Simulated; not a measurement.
# Er4Ru4, PBE: a self-consistent calculation at fixed positions

Program: an electronic-structure code (development build), plane waves with its own PAW datasets. The cell is a known structure type with other elements put in, then strained and with its atoms displaced. It was generated, and needn't be a real material.

## Input

Lengths are in Å, energies in eV and positions fractional. Keys for the starting density, mixing and convergence are left out.

```yaml
crystal:
  lattice:
    - [7.148784, -0.032618, -0.073547]
    - [-0.019225, 4.219744, 0.083235]
    - [-0.056922, 0.109296, 5.472096]
  atoms:
    - { symbol: Er, position: [0.179642, 0.254116, 0.128539] }
    - { symbol: Er, position: [0.325009, 0.749617, 0.633493] }
    - { symbol: Er, position: [0.686282, 0.249856, 0.37417] }
    - { symbol: Er, position: [0.807728, 0.746417, 0.866144] }
    - { symbol: Ru, position: [0.040531, 0.244279, 0.622724] }
    - { symbol: Ru, position: [0.467579, 0.763282, 0.112419] }
    - { symbol: Ru, position: [0.536383, 0.254543, 0.8795] }
    - { symbol: Ru, position: [0.9617, 0.740888, 0.397556] }
kpoints:
  mp_grid: { grid: [3, 4, 4], shift: [0.0, 0.5, 0.5] }
magnetization:
  spin_polarized: false
scf:
  occupations: { method: fermi_dirac }
  lower_state_search: "off"
hamiltonian:
  pseudopotentials: { kind: paw }
  xc: pbe
basis:
  ecutwfc: 420
```

## Result

- Free energy: -71858.8825 eV per cell, -8982.3603 eV per atom (its zero depends on the PAW datasets)
- Energy extrapolated to zero smearing: -71857.8336 eV per cell
- Valence electrons: 152
- k-points at the start of the run: 24
- Spin: not polarised

Electrons near each atom are the smooth valence density's integral over a sphere (radii in Å: Er 1.40, Ru 1.40). The spheres may overlap, only waves up to 11 Å⁻¹ are summed, and the values aren't ionic charges.

| Atom | Electrons |
|---|---|
| Er 1 | 20.12 |
| Er 2 | 20.17 |
| Er 3 | 20.16 |
| Er 4 | 20.17 |
| Ru 5 | 15.29 |
| Ru 6 | 15.30 |
| Ru 7 | 15.31 |
| Ru 8 | 15.29 |

Long-wave Fourier components of the smooth valence density, as its integral over the cell times exp(-iG·r), in electrons:

| h k l | d, Å | Re | Im |
|---|---|---|---|
| 1 0 0 | 7.147 | -1.45 | 1.39 |
| 0 0 1 | 5.468 | -0.67 | 2.91 |
| 1 0 -1 | 4.386 | -16.9 | 0.20 |
| 1 0 1 | 4.301 | -17.1 | -2.06 |
| 0 1 0 | 4.217 | -0.46 | -0.04 |
| 1 -1 0 | 3.646 | -0.02 | 1.79 |
| 1 1 0 | 3.619 | -2.25 | -2.66 |
| 2 0 0 | 3.574 | -3.26 | -1.08 |
| 0 1 1 | 3.405 | -17.4 | -0.53 |
| 0 1 -1 | 3.277 | 17.5 | -0.20 |
| 1 -1 -1 | 3.098 | 29.4 | -0.33 |
| 1 1 1 | 3.051 | -29.7 | -0.86 |
| 2 0 -1 | 3.020 | 19.7 | -2.61 |
| 1 1 -1 | 2.985 | -30.3 | -2.29 |

This state isn't known to be the ground state.
